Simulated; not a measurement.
# MoK3, PBE: a self-consistent calculation at fixed positions

Program: an electronic-structure code (development build), plane waves with its own PAW datasets. The cell is a known structure type with other elements put in, at an estimated volume. It was generated, and needn't be a real material.

## Input

Lengths are in Å, energies in eV and positions fractional. Keys for the starting density, mixing and convergence are left out.

```yaml
crystal:
  lattice:
    - [4.896962, 0.0, 0.0]
    - [0.0, 4.896962, 0.0]
    - [0.0, 0.0, 4.896962]
  atoms:
    - { symbol: Mo, position: [0.0, 0.0, 0.0] }
    - { symbol: K, position: [0.0, 0.5, 0.5] }
    - { symbol: K, position: [0.5, 0.0, 0.5] }
    - { symbol: K, position: [0.5, 0.5, 0.0] }
kpoints:
  mp_grid: { grid: [4, 4, 4], shift: [0.0, 0.0, 0.0] }
magnetization:
  spin_polarized: false
scf:
  occupations: { method: fermi_dirac }
  lower_state_search: "off"
hamiltonian:
  pseudopotentials: { kind: paw }
  xc: pbe
basis:
  ecutwfc: 420
```

## Result

- Free energy: -9561.9902 eV per cell, -2390.4976 eV per atom (its zero depends on the PAW datasets)
- Energy extrapolated to zero smearing: -9561.8100 eV per cell
- Valence electrons: 41
- k-points at the start of the run: 10
- Spin: not polarised

Electrons near each atom are the smooth valence density's integral over a sphere (radii in Å: Mo 1.40, K 1.40). The spheres may overlap, only waves up to 11 Å⁻¹ are summed, and the values aren't ionic charges.

| Atom | Electrons |
|---|---|
| Mo 1 | 12.34 |
| K 2 | 7.94 |
| K 3 | 7.94 |
| K 4 | 7.94 |

Long-wave Fourier components of the smooth valence density, as its integral over the cell times exp(-iG·r), in electrons:

| h k l | d, Å | Re | Im |
|---|---|---|---|
| 0 0 1 | 4.897 | 4.32 | 0.00 |
| 0 1 0 | 4.897 | 4.32 | 0.00 |
| 1 0 0 | 4.897 | 4.32 | 0.00 |
| 0 1 1 | 3.463 | 3.04 | 0.00 |
| 0 1 -1 | 3.463 | 3.04 | 0.00 |
| 1 0 1 | 3.463 | 3.04 | 0.00 |
| 1 0 -1 | 3.463 | 3.04 | 0.00 |
| 1 1 0 | 3.463 | 3.04 | 0.00 |
| 1 -1 0 | 3.463 | 3.04 | 0.00 |
| 1 1 1 | 2.827 | 21.4 | 0.00 |
| 1 1 -1 | 2.827 | 21.4 | 0.00 |
| 1 -1 1 | 2.827 | 21.4 | 0.00 |
| 1 -1 -1 | 2.827 | 21.4 | 0.00 |
| 0 0 2 | 2.449 | 18.2 | 0.00 |

This state isn't known to be the ground state.
